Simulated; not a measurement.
# DyRh3Si, HSE06: a self-consistent calculation at fixed positions

Program: an electronic-structure code (development build), plane waves with its own PAW datasets. The cell is a known structure type with other elements put in, at an estimated volume. It was generated, and needn't be a real material.

## Input

Lengths are in Å, energies in eV and positions fractional. Keys for the starting density, mixing and convergence are left out.

```yaml
crystal:
  lattice:
    - [4.282423, 0.0, 0.0]
    - [0.0, 4.282423, 0.0]
    - [0.0, 0.0, 4.282423]
  atoms:
    - { symbol: Dy, position: [0.0, 0.0, 0.0] }
    - { symbol: Rh, position: [0.0, 0.5, 0.5] }
    - { symbol: Rh, position: [0.5, 0.0, 0.5] }
    - { symbol: Rh, position: [0.5, 0.5, 0.0] }
    - { symbol: Si, position: [0.5, 0.5, 0.5] }
kpoints:
  mp_grid: { grid: [4, 4, 4], shift: [0, 0, 0] }
magnetization:
  spin_polarized: false
scf:
  occupations: { method: methfessel_paxton, width: 0.0908 }
hamiltonian:
  pseudopotentials: { kind: paw }
  xc: hse06
basis:
  ecutwfc: 420
```

## Result

- Free energy: -30453.7294 eV per cell, -6090.7459 eV per atom (its zero depends on the PAW datasets)
- Energy extrapolated to zero smearing: -30453.7293 eV per cell
- Valence electrons: 75
- k-points at the start of the run: 10
- Spin: not polarised

Electrons near each atom are the smooth valence density's integral over a sphere (radii in Å: Dy 1.40, Rh 1.40, Si 1.40). The spheres may overlap, only waves up to 11 Å⁻¹ are summed, and the values aren't ionic charges.

| Atom | Electrons |
|---|---|
| Dy 1 | 17.86 |
| Rh 2 | 16.71 |
| Rh 3 | 16.71 |
| Rh 4 | 16.70 |
| Si 5 | 5.80 |

Long-wave Fourier components of the smooth valence density, as its integral over the cell times exp(-iG·r), in electrons:

| h k l | d, Å | Re | Im |
|---|---|---|---|
| 0 0 1 | 4.282 | -0.16 | 0.00 |
| 0 1 0 | 4.282 | -0.15 | 0.00 |
| 1 0 0 | 4.282 | -0.15 | 0.00 |
| 0 1 1 | 3.028 | 2.95 | 0.00 |
| 0 1 -1 | 3.028 | 2.95 | 0.00 |
| 1 0 1 | 3.028 | 2.95 | 0.00 |
| 1 0 -1 | 3.028 | 2.95 | 0.00 |
| 1 1 0 | 3.028 | 2.93 | 0.00 |
| 1 -1 0 | 3.028 | 2.93 | 0.00 |
| 1 1 1 | 2.473 | 36.9 | 0.00 |
| 1 1 -1 | 2.473 | 36.9 | 0.00 |
| 1 -1 1 | 2.473 | 36.9 | 0.00 |
| 1 -1 -1 | 2.473 | 36.9 | 0.00 |
| 0 0 2 | 2.141 | 31.7 | 0.00 |

This state isn't known to be the ground state.
